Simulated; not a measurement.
# H2Al2Sr, r2SCAN: a self-consistent calculation at fixed positions

Program: an electronic-structure code (development build), plane waves with its own PAW datasets. The cell is disordered. It was generated, and needn't be a real material.

## Input

Lengths are in Å, energies in eV and positions fractional. Keys for the starting density, mixing and convergence are left out.

```yaml
crystal:
  lattice:
    - [5.007581, -0.424023, -0.148152]
    - [-0.472526, 4.589165, 0.138886]
    - [0.298752, 0.067331, 3.809451]
  atoms:
    - { symbol: H, position: [0.758606, 0.850202, 0.035963] }
    - { symbol: H, position: [0.002648, 0.051074, 0.438906] }
    - { symbol: Al, position: [0.898167, 0.463193, 0.062678] }
    - { symbol: Al, position: [0.338671, 0.57706, 0.418961] }
    - { symbol: Sr, position: [0.338262, 0.076251, 0.917444] }
kpoints:
  mp_grid: { grid: [4, 4, 5], shift: [0.0, 0.5, 0.5] }
magnetization:
  spin_polarized: false
scf:
  occupations: { method: fermi_dirac }
  lower_state_search: "off"
hamiltonian:
  pseudopotentials: { kind: paw }
  xc: r2scan
basis:
  ecutwfc: 500
```

## Result

- Free energy: -4665.2819 eV per cell, -933.0564 eV per atom (its zero depends on the PAW datasets)
- Energy extrapolated to zero smearing: -4665.2553 eV per cell
- Valence electrons: 18
- k-points at the start of the run: 40
- Spin: not polarised

Electrons near each atom are the smooth valence density's integral over a sphere (radii in Å: H 0.66, Al 1.40, Sr 1.40). The spheres may overlap, only waves up to 11 Å⁻¹ are summed, and the values aren't ionic charges.

| Atom | Electrons |
|---|---|
| H 1 | 0.59 |
| H 2 | 0.55 |
| Al 3 | 1.82 |
| Al 4 | 1.95 |
| Sr 5 | 8.20 |

Long-wave Fourier components of the smooth valence density, as its integral over the cell times exp(-iG·r), in electrons:

| h k l | d, Å | Re | Im |
|---|---|---|---|
| 1 0 0 | 4.932 | -2.36 | -5.63 |
| 0 1 0 | 4.529 | 4.66 | -2.34 |
| 0 0 1 | 3.813 | 5.20 | 1.51 |
| 1 -1 0 | 3.702 | 0.28 | -4.48 |
| 1 0 1 | 3.101 | -0.18 | -3.70 |
| 1 1 0 | 3.060 | -3.71 | -2.24 |
| 0 1 1 | 2.990 | 4.36 | 0.73 |
| 1 0 -1 | 2.939 | -4.16 | -0.64 |
| 0 1 -1 | 2.849 | 2.03 | -3.04 |
| 1 -1 1 | 2.658 | 1.58 | -3.86 |
| 1 -1 -1 | 2.654 | -2.66 | -3.03 |
| 1 1 1 | 2.470 | -2.81 | -2.70 |
| 2 0 0 | 2.466 | -1.73 | 3.21 |
| 2 -1 0 | 2.361 | -2.42 | 2.71 |

This state isn't known to be the ground state.
